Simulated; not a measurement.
# LiHfP, PBE: a self-consistent calculation at fixed positions

Program: an electronic-structure code (development build), plane waves with its own PAW datasets. The cell is a known structure type with other elements put in, then strained and with its atoms displaced. It was generated, and needn't be a real material.

## Input

Lengths are in Å, energies in eV and positions fractional. Keys for the starting density, mixing and convergence are left out.

```yaml
crystal:
  lattice:
    - [-0.039381, 3.179638, 3.139805]
    - [3.09105, 0.007327, 3.093096]
    - [3.035897, 3.077777, 0.062481]
  atoms:
    - { symbol: Li, position: [0.748467, 0.738893, 0.745261] }
    - { symbol: Hf, position: [0.242565, 0.301605, 0.224758] }
    - { symbol: P, position: [0.961081, 0.03979, 0.99239] }
kpoints:
  mp_grid: { grid: [5, 5, 5], shift: [0.0, 0.5, 0.0] }
magnetization:
  spin_polarized: false
scf:
  occupations: { method: fermi_dirac }
  lower_state_search: "off"
hamiltonian:
  pseudopotentials: { kind: paw }
  xc: pbe
basis:
  ecutwfc: 420
```

## Result

- Free energy: -16683.1996 eV per cell, -5561.0665 eV per atom (its zero depends on the PAW datasets)
- Energy extrapolated to zero smearing: -16683.1662 eV per cell
- Valence electrons: 34
- k-points at the start of the run: 63
- Spin: not polarised

Electrons near each atom are the smooth valence density's integral over a sphere (radii in Å: Li 1.40, Hf 1.40, P 1.39). The spheres may overlap, only waves up to 11 Å⁻¹ are summed, and the values aren't ionic charges.

| Atom | Electrons |
|---|---|
| Li 1 | 2.87 |
| Hf 2 | 23.87 |
| P 3 | 4.67 |

Long-wave Fourier components of the smooth valence density, as its integral over the cell times exp(-iG·r), in electrons:

| h k l | d, Å | Re | Im |
|---|---|---|---|
| 1 0 0 | 3.648 | 3.35 | -16.7 |
| 1 1 1 | 3.588 | 4.99 | 17.2 |
| 0 1 0 | 3.576 | -3.90 | -16.7 |
| 0 0 1 | 3.493 | 5.28 | -16.6 |
| 1 0 1 | 3.123 | -17.4 | -3.09 |
| 1 1 0 | 3.084 | -16.9 | 4.69 |
| 0 1 1 | 3.082 | -17.3 | 2.31 |
| 2 1 1 | 2.234 | 15.9 | -0.61 |
| 1 -1 0 | 2.228 | 14.8 | 5.13 |
| 1 2 1 | 2.186 | 14.2 | -5.59 |
| 1 0 -1 | 2.174 | 15.3 | -1.42 |
| 1 1 2 | 2.161 | 15.4 | 0.80 |
| 0 1 -1 | 2.156 | 13.8 | -6.23 |
| 2 0 1 | 1.912 | -2.73 | 9.77 |

This state isn't known to be the ground state.
